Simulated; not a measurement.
# H2Th, r2SCAN: a self-consistent calculation at fixed positions

Program: an electronic-structure code (development build), plane waves with its own PAW datasets. The cell is a known structure type with other elements put in, then strained and with its atoms displaced. It was generated, and needn't be a real material.

## Input

Lengths are in Å, energies in eV and positions fractional. Keys for the starting density, mixing and convergence are left out.

```yaml
crystal:
  lattice:
    - [0.024162, 2.561022, 2.485281]
    - [3.005386, -0.207918, 2.717361]
    - [2.847655, 2.635371, -0.050187]
  atoms:
    - { symbol: H, position: [0.17126, 0.190596, 0.281836] }
    - { symbol: H, position: [0.684189, 0.828906, 0.747123] }
    - { symbol: Th, position: [0.91037, 0.078846, 0.055722] }
kpoints:
  mp_grid: { grid: [6, 5, 6], shift: [0.5, 0.5, 0.0] }
magnetization:
  spin_polarized: false
scf:
  occupations: { method: fermi_dirac }
  lower_state_search: "off"
hamiltonian:
  pseudopotentials: { kind: paw }
  xc: r2scan
basis:
  ecutwfc: 500
```

## Result

- Free energy: -13277.1319 eV per cell, -4425.7106 eV per atom (its zero depends on the PAW datasets)
- Energy extrapolated to zero smearing: -13277.1215 eV per cell
- Valence electrons: 14
- k-points at the start of the run: 90
- Spin: not polarised

Electrons near each atom are the smooth valence density's integral over a sphere (radii in Å: H 0.66, Th 1.40). The spheres may overlap, only waves up to 11 Å⁻¹ are summed, and the values aren't ionic charges.

| Atom | Electrons |
|---|---|
| H 1 | 0.81 |
| H 2 | 0.71 |
| Th 3 | 8.62 |

Long-wave Fourier components of the smooth valence density, as its integral over the cell times exp(-iG·r), in electrons:

| h k l | d, Å | Re | Im |
|---|---|---|---|
| 0 1 0 | 3.397 | 4.83 | -2.31 |
| 0 0 1 | 3.159 | 3.68 | -1.44 |
| 1 1 1 | 3.060 | 3.14 | -1.23 |
| 1 0 0 | 3.021 | 3.22 | 2.02 |
| 0 1 1 | 2.908 | 1.02 | -2.50 |
| 1 0 1 | 2.689 | 1.65 | 0.13 |
| 1 1 0 | 2.612 | 1.71 | -0.28 |
| 1 -1 0 | 2.017 | 1.37 | 1.43 |
| 1 2 1 | 2.006 | 1.46 | -0.55 |
| 0 1 -1 | 1.979 | 1.87 | -0.13 |
| 1 1 2 | 1.934 | 1.68 | -0.28 |
| 1 0 -1 | 1.886 | 1.29 | 1.08 |
| 0 2 1 | 1.797 | -0.47 | -0.35 |
| 2 1 1 | 1.784 | 1.04 | 0.70 |

This state isn't known to be the ground state.
